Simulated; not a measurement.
# B4Co2V4, r2SCAN: a self-consistent calculation at fixed positions

Program: an electronic-structure code (development build), plane waves with its own PAW datasets. The cell is a known structure type with other elements put in, at an estimated volume. It was generated, and needn't be a real material.

## Input

Lengths are in Å, energies in eV and positions fractional. Keys for the starting density, mixing and convergence are left out.

```yaml
crystal:
  lattice:
    - [5.453383, 0.0, 0.0]
    - [0.0, 5.453383, 0.0]
    - [0.0, 0.0, 3.030509]
  atoms:
    - { symbol: B, position: [0.394, 0.894, 0.0] }
    - { symbol: B, position: [0.106, 0.394, 0.0] }
    - { symbol: B, position: [0.606, 0.106, 0.0] }
    - { symbol: B, position: [0.894, 0.606, 0.0] }
    - { symbol: Co, position: [0.0, 0.0, 0.0] }
    - { symbol: Co, position: [0.5, 0.5, 0.0] }
    - { symbol: V, position: [0.183, 0.683, 0.5] }
    - { symbol: V, position: [0.317, 0.183, 0.5] }
    - { symbol: V, position: [0.817, 0.317, 0.5] }
    - { symbol: V, position: [0.683, 0.817, 0.5] }
kpoints:
  mp_grid: { grid: [4, 4, 6], shift: [0.0, 0.0, 0.5] }
magnetization:
  spin_polarized: false
scf:
  occupations: { method: fermi_dirac, width: 0.0118 }
  lower_state_search: "off"
hamiltonian:
  pseudopotentials: { kind: paw }
  xc: r2scan
basis:
  ecutwfc: 500
```

## Result

- Free energy: -22563.3233 eV per cell, -2256.3323 eV per atom (its zero depends on the PAW datasets)
- Energy extrapolated to zero smearing: -22563.3197 eV per cell
- Valence electrons: 98
- k-points at the start of the run: 18
- Spin: not polarised

Electrons near each atom are the smooth valence density's integral over a sphere (radii in Å: B 1.15, Co 1.39, V 1.40). The spheres may overlap, only waves up to 11 Å⁻¹ are summed, and the values aren't ionic charges.

| Atom | Electrons |
|---|---|
| B 1 | 3.45 |
| B 2 | 3.45 |
| B 3 | 3.45 |
| B 4 | 3.45 |
| Co 5 | 17.47 |
| Co 6 | 17.47 |
| V 7 | 12.93 |
| V 8 | 12.93 |
| V 9 | 12.93 |
| V 10 | 12.93 |

Long-wave Fourier components of the smooth valence density, as its integral over the cell times exp(-iG·r), in electrons:

| h k l | d, Å | Re | Im |
|---|---|---|---|
| 1 1 0 | 3.856 | 16.9 | 0.00 |
| 1 -1 0 | 3.856 | 16.9 | 0.00 |
| 0 0 1 | 3.030 | -2.47 | 0.00 |
| 0 2 0 | 2.727 | 4.57 | 0.00 |
| 2 0 0 | 2.727 | 4.57 | 0.00 |
| 1 2 0 | 2.439 | -16.7 | 0.00 |
| 1 -2 0 | 2.439 | 16.7 | 0.00 |
| 2 1 0 | 2.439 | 16.7 | 0.00 |
| 2 -1 0 | 2.439 | -16.7 | 0.00 |
| 1 1 1 | 2.383 | 24.2 | 0.00 |
| 1 1 -1 | 2.383 | 24.2 | 0.00 |
| 1 -1 1 | 2.383 | 24.2 | 0.00 |
| 1 -1 -1 | 2.383 | 24.2 | 0.00 |
| 0 2 1 | 2.027 | 35.1 | 0.00 |

This state isn't known to be the ground state.
